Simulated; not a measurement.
# Ta2, HSE06 with spin-orbit coupling: a self-consistent calculation at fixed positions

Program: an electronic-structure code (development build), plane waves with its own PAW datasets. The cell is a known structure type with other elements put in, at an estimated volume. It was generated, and needn't be a real material.

## Input

Lengths are in Å, energies in eV and positions fractional. Keys for the starting density, mixing and convergence are left out.

```yaml
crystal:
  lattice:
    - [2.609352, 0.0, 0.0]
    - [1.304672, 2.259768, 0.0]
    - [0.0, 0.0, 4.920802]
  atoms:
    - { symbol: Ta, position: [0.66666, 0.66667, 0.25] }
    - { symbol: Ta, position: [0.33333, 0.33333, 0.75] }
kpoints:
  mp_grid: { grid: [5, 5, 2], shift: [0, 0, 0] }
magnetization:
  noncollinear: true
  spin_orbit: true
scf:
  occupations: { method: gaussian, width: 0.0352 }
hamiltonian:
  pseudopotentials: { kind: paw_fr }
  xc: hse06
basis:
  ecutwfc: 420
```

## Result

The hybrid ran on the mesh above. Its free energy and density were then corrected to a 8×8×4 mesh, by adding the change that a PBE run showed between the two meshes.

- Free energy: -19873.2648 eV per cell, -9936.6324 eV per atom (its zero depends on the PAW datasets)
- Valence electrons: 26
- k-points at the start of the run: 10
- Spin: spinor wavefunctions, with every site's spin moment under 0.01 μB

Electrons near each atom are the smooth valence density's integral over a sphere (radii in Å: Ta 1.40). The spheres may overlap, only waves up to 11 Å⁻¹ are summed, and the values aren't ionic charges.

| Atom | Electrons |
|---|---|
| Ta 1 | 12.08 |
| Ta 2 | 12.08 |

Long-wave Fourier components of the smooth valence density, as its integral over the cell times exp(-iG·r), in electrons:

| h k l | d, Å | Re | Im |
|---|---|---|---|
| 0 0 2 | 2.460 | -10.2 | 0.00 |
| 0 1 0 | 2.260 | -4.35 | 0.00 |
| 1 0 0 | 2.260 | -4.35 | 0.00 |
| 1 1 0 | 2.260 | -4.35 | 0.00 |
| 0 1 1 | 2.054 | 6.22 | 0.00 |
| 0 1 -1 | 2.054 | -6.22 | 0.00 |
| 1 0 1 | 2.054 | 6.22 | 0.00 |
| 1 0 -1 | 2.054 | -6.22 | 0.00 |
| 1 1 1 | 2.054 | -6.22 | 0.00 |
| 1 1 -1 | 2.054 | 6.22 | 0.00 |
| 0 1 2 | 1.664 | 2.20 | 0.00 |
| 0 1 -2 | 1.664 | 2.20 | 0.00 |
| 1 0 2 | 1.664 | 2.20 | 0.00 |
| 1 0 -2 | 1.664 | 2.20 | 0.00 |

This state isn't known to be the ground state.
